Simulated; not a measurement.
# LiMg4GaH6Fe, LDA: a self-consistent calculation at fixed positions

Program: an electronic-structure code (development build), plane waves with its own PAW datasets. The cell is a stack of two films. It was generated, and needn't be a real material.

## Input

Lengths are in Å, energies in eV and positions fractional. Keys for the starting density, mixing and convergence are left out.

```yaml
crystal:
  lattice:
    - [4.507949, 0.042878, -0.039772]
    - [2.216842, -4.085196, -0.085572]
    - [-0.069904, 0.133313, 8.014505]
  atoms:
    - { symbol: Li, position: [0.896179, 0.509888, 0.410478] }
    - { symbol: Mg, position: [0.546526, 0.233522, 0.289794] }
    - { symbol: Mg, position: [0.953082, 0.495258, 0.047873] }
    - { symbol: Ga, position: [0.234401, 0.875172, 0.197149] }
    - { symbol: H, position: [0.111228, 0.623354, 0.583792] }
    - { symbol: H, position: [0.325357, 0.319718, 0.812443] }
    - { symbol: H, position: [0.815164, 0.363144, 0.836048] }
    - { symbol: H, position: [0.574134, 0.693102, 0.64892] }
    - { symbol: H, position: [0.737738, 0.79744, 0.838848] }
    - { symbol: H, position: [0.055011, 0.174551, 0.621832] }
    - { symbol: Fe, position: [0.916192, 0.498133, 0.694791] }
    - { symbol: Mg, position: [0.302986, 0.794543, 0.821152] }
    - { symbol: Mg, position: [0.602522, 0.156994, 0.613573] }
kpoints:
  mp_grid: { grid: [5, 5, 3], shift: [0.5, 0.5, 0.0] }
magnetization:
  spin_polarized: false
scf:
  occupations: { method: fermi_dirac, width: 0.019 }
hamiltonian:
  pseudopotentials: { kind: paw }
  xc: lda
basis:
  ecutwfc: 420
```

## Result

- Free energy: -16030.0564 eV per cell, -1233.0813 eV per atom (its zero depends on the PAW datasets)
- Energy extrapolated to zero smearing: -16030.0557 eV per cell
- Valence electrons: 78
- k-points at the start of the run: 38
- Spin: not polarised

Electrons near each atom are the smooth valence density's integral over a sphere (radii in Å: Li 1.40, Mg 1.40, Ga 1.40, H 0.66, Fe 1.40). The spheres may overlap, only waves up to 11 Å⁻¹ are summed, and the values aren't ionic charges.

| Atom | Electrons |
|---|---|
| Li 1 | 2.98 |
| Mg 2 | 9.03 |
| Mg 3 | 8.95 |
| Ga 4 | 12.01 |
| H 5 | 0.68 |
| H 6 | 0.62 |
| H 7 | 0.72 |
| H 8 | 0.79 |
| H 9 | 0.66 |
| H 10 | 0.75 |
| Fe 11 | 17.09 |
| Mg 12 | 9.09 |
| Mg 13 | 9.10 |

Long-wave Fourier components of the smooth valence density, as its integral over the cell times exp(-iG·r), in electrons:

| h k l | d, Å | Re | Im |
|---|---|---|---|
| 0 0 1 | 8.010 | -0.65 | 8.28 |
| 0 1 0 | 4.104 | -9.77 | 0.28 |
| 0 0 2 | 4.005 | -22.8 | -15.7 |
| 1 0 0 | 3.983 | 5.76 | -0.17 |
| 1 1 0 | 3.919 | -5.07 | -6.69 |
| 0 1 -1 | 3.703 | 1.63 | 23.8 |
| 0 1 1 | 3.605 | -4.08 | -0.87 |
| 1 0 1 | 3.566 | -2.09 | -3.32 |
| 1 0 -1 | 3.566 | 15.8 | -17.8 |
| 1 1 -1 | 3.565 | -3.25 | 0.32 |
| 1 1 1 | 3.478 | 7.92 | -20.8 |
| 0 1 -2 | 2.915 | -0.50 | -7.14 |
| 1 1 -2 | 2.846 | -6.81 | -3.97 |
| 1 0 2 | 2.824 | 10.6 | -1.95 |

This state isn't known to be the ground state.
